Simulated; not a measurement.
# Sb2F6, Hartree-Fock: a self-consistent calculation at fixed positions

Program: an electronic-structure code (development build), plane waves with its own PAW datasets. The cell is strained, with displaced atoms. It was generated, and needn't be a real material.

## Input

Lengths are in Å, energies in eV and positions fractional. Keys for the starting density, mixing and convergence are left out.

```yaml
crystal:
  lattice:
    - [2.552284, 3.837753, -0.035277]
    - [2.3927, -3.731863, 0.068288]
    - [-0.048417, 0.100788, -7.245951]
  atoms:
    - { symbol: Sb, position: [0.226709, 0.803542, 0.749112] }
    - { symbol: Sb, position: [0.811826, 0.206139, 0.219957] }
    - { symbol: F, position: [0.578377, 0.709978, 0.739691] }
    - { symbol: F, position: [0.724399, 0.546388, 0.250816] }
    - { symbol: F, position: [0.017454, 0.43516, 0.950124] }
    - { symbol: F, position: [0.045574, 0.435706, 0.58153] }
    - { symbol: F, position: [0.413853, 0.996805, 0.052498] }
    - { symbol: F, position: [0.450446, 0.022484, 0.424277] }
kpoints:
  mp_grid: { grid: [3, 3, 2], shift: [0, 0, 0] }
magnetization:
  spin_polarized: false
scf:
  occupations: { method: fermi_dirac }
hamiltonian:
  pseudopotentials: { kind: paw }
  xc: hf
basis:
  ecutwfc: 420
```

## Result

The hybrid ran on the mesh above. Its free energy and density were then corrected to a 4×5×3 mesh, by adding the change that a PBE run showed between the two meshes.

- Free energy: -17646.4226 eV per cell, -2205.8028 eV per atom (its zero depends on the PAW datasets)
- Valence electrons: 72
- k-points at the start of the run: 10
- Spin: not polarised

Electrons near each atom are the smooth valence density's integral over a sphere (radii in Å: Sb 1.40, F 0.96). The spheres may overlap, only waves up to 11 Å⁻¹ are summed, and the values aren't ionic charges.

| Atom | Electrons |
|---|---|
| Sb 1 | 13.22 |
| Sb 2 | 13.39 |
| F 3 | 6.90 |
| F 4 | 6.98 |
| F 5 | 6.85 |
| F 6 | 6.87 |
| F 7 | 6.84 |
| F 8 | 6.82 |

Long-wave Fourier components of the smooth valence density, as the integral over the cell of the density times exp(-iG·r), in electrons:

| h k l | d, Å | Re | Im |
|---|---|---|---|
| 0 0 1 | 7.243 | 2.74 | 0.33 |
| 1 0 0 | 4.220 | 0.08 | 0.67 |
| 0 1 0 | 4.058 | 0.05 | 1.79 |
| 1 -1 0 | 3.781 | -30.6 | 1.68 |
| 1 0 1 | 3.652 | 23.0 | 3.47 |
| 1 0 -1 | 3.641 | -19.0 | -1.29 |
| 0 0 2 | 3.622 | -14.7 | -4.81 |
| 0 1 -1 | 3.581 | 21.5 | 2.66 |
| 0 1 1 | 3.501 | -20.1 | -5.66 |
| 1 -1 1 | 3.391 | -6.73 | 0.50 |
| 1 -1 -1 | 3.314 | 1.56 | -0.73 |
| 1 0 2 | 2.753 | 3.18 | -14.2 |
| 1 0 -2 | 2.744 | -0.16 | -7.67 |
| 0 1 -2 | 2.739 | 4.08 | -11.7 |

This state isn't known to be the ground state.
